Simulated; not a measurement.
# Mn2Al2Se10, a composed functional: a self-consistent calculation at fixed positions

Program: an electronic-structure code (development build), plane waves with its own PAW datasets. The cell is a known structure type with other elements put in, then strained and with its atoms displaced. It was generated, and needn't be a real material.

## Input

Lengths are in Å, energies in eV and positions fractional. Keys for the starting density, mixing and convergence are left out.

```yaml
crystal:
  lattice:
    - [4.466271, -0.006789, 0.004898]
    - [2.24247, -6.116332, -0.096243]
    - [-0.013035, -0.191035, -12.056628]
  atoms:
    - { symbol: Mn, position: [0.490398, 0.000235, 0.996321] }
    - { symbol: Mn, position: [0.509573, 0.004344, 0.502752] }
    - { symbol: Al, position: [0.231996, 0.588074, 0.748085] }
    - { symbol: Al, position: [0.807776, 0.402033, 0.243545] }
    - { symbol: Se, position: [0.327519, 0.335824, 0.885222] }
    - { symbol: Se, position: [0.69129, 0.663424, 0.378423] }
    - { symbol: Se, position: [0.665947, 0.656866, 0.116013] }
    - { symbol: Se, position: [0.338316, 0.347748, 0.615254] }
    - { symbol: Se, position: [0.066508, 0.864463, 0.885451] }
    - { symbol: Se, position: [0.932567, 0.156898, 0.383836] }
    - { symbol: Se, position: [0.93766, 0.135703, 0.107622] }
    - { symbol: Se, position: [0.04973, 0.870047, 0.608348] }
    - { symbol: Se, position: [0.670749, 0.617207, 0.746066] }
    - { symbol: Se, position: [0.290338, 0.390068, 0.249189] }
kpoints:
  mp_grid: { grid: [4, 3, 2], shift: [0.0, 0.5, 0.0] }
magnetization:
  spin_polarized: false
scf:
  occupations: { method: cold, width: 0.0908 }
  lower_state_search: "off"
hamiltonian:
  pseudopotentials: { kind: paw }
  xc: { exchange: r2scan, correlation: pbesol }
basis:
  ecutwfc: 500
```

## Result

- Free energy: -63733.3847 eV per cell, -4552.3846 eV per atom (its zero depends on the PAW datasets)
- Energy extrapolated to zero smearing: -63733.3803 eV per cell
- Valence electrons: 196
- k-points at the start of the run: 14
- Spin: not polarised

Electrons near each atom are the smooth valence density's integral over a sphere (radii in Å: Mn 1.40, Al 1.40, Se 1.40). The spheres may overlap, only waves up to 11 Å⁻¹ are summed, and the values aren't ionic charges.

| Atom | Electrons |
|---|---|
| Mn 1 | 14.11 |
| Mn 2 | 14.04 |
| Al 3 | 3.39 |
| Al 4 | 3.46 |
| Se 5 | 15.03 |
| Se 6 | 14.92 |
| Se 7 | 15.06 |
| Se 8 | 15.00 |
| Se 9 | 14.96 |
| Se 10 | 15.04 |
| Se 11 | 14.99 |
| Se 12 | 14.99 |
| Se 13 | 15.25 |
| Se 14 | 15.21 |

Long-wave Fourier components of the smooth valence density, as its integral over the cell times exp(-iG·r), in electrons:

| h k l | d, Å | Re | Im |
|---|---|---|---|
| 0 0 1 | 12.052 | 0.32 | -0.02 |
| 0 1 0 | 6.111 | 7.56 | -1.32 |
| 0 0 2 | 6.026 | 9.62 | -0.40 |
| 0 1 1 | 5.522 | -15.3 | 2.22 |
| 0 1 -1 | 5.381 | 17.6 | -2.08 |
| 0 1 2 | 4.361 | 50.4 | -1.20 |
| 0 1 -2 | 4.224 | 47.3 | -2.44 |
| 1 1 0 | 4.199 | -11.6 | -0.46 |
| 1 0 0 | 4.191 | -9.20 | 0.60 |
| 0 0 3 | 4.017 | 2.23 | 2.71 |
| 1 1 1 | 3.976 | -21.8 | 0.49 |
| 1 0 -1 | 3.974 | -21.9 | 1.07 |
| 1 1 -1 | 3.954 | 24.0 | -7.25 |
| 1 0 1 | 3.942 | 20.0 | -7.78 |

This state isn't known to be the ground state.
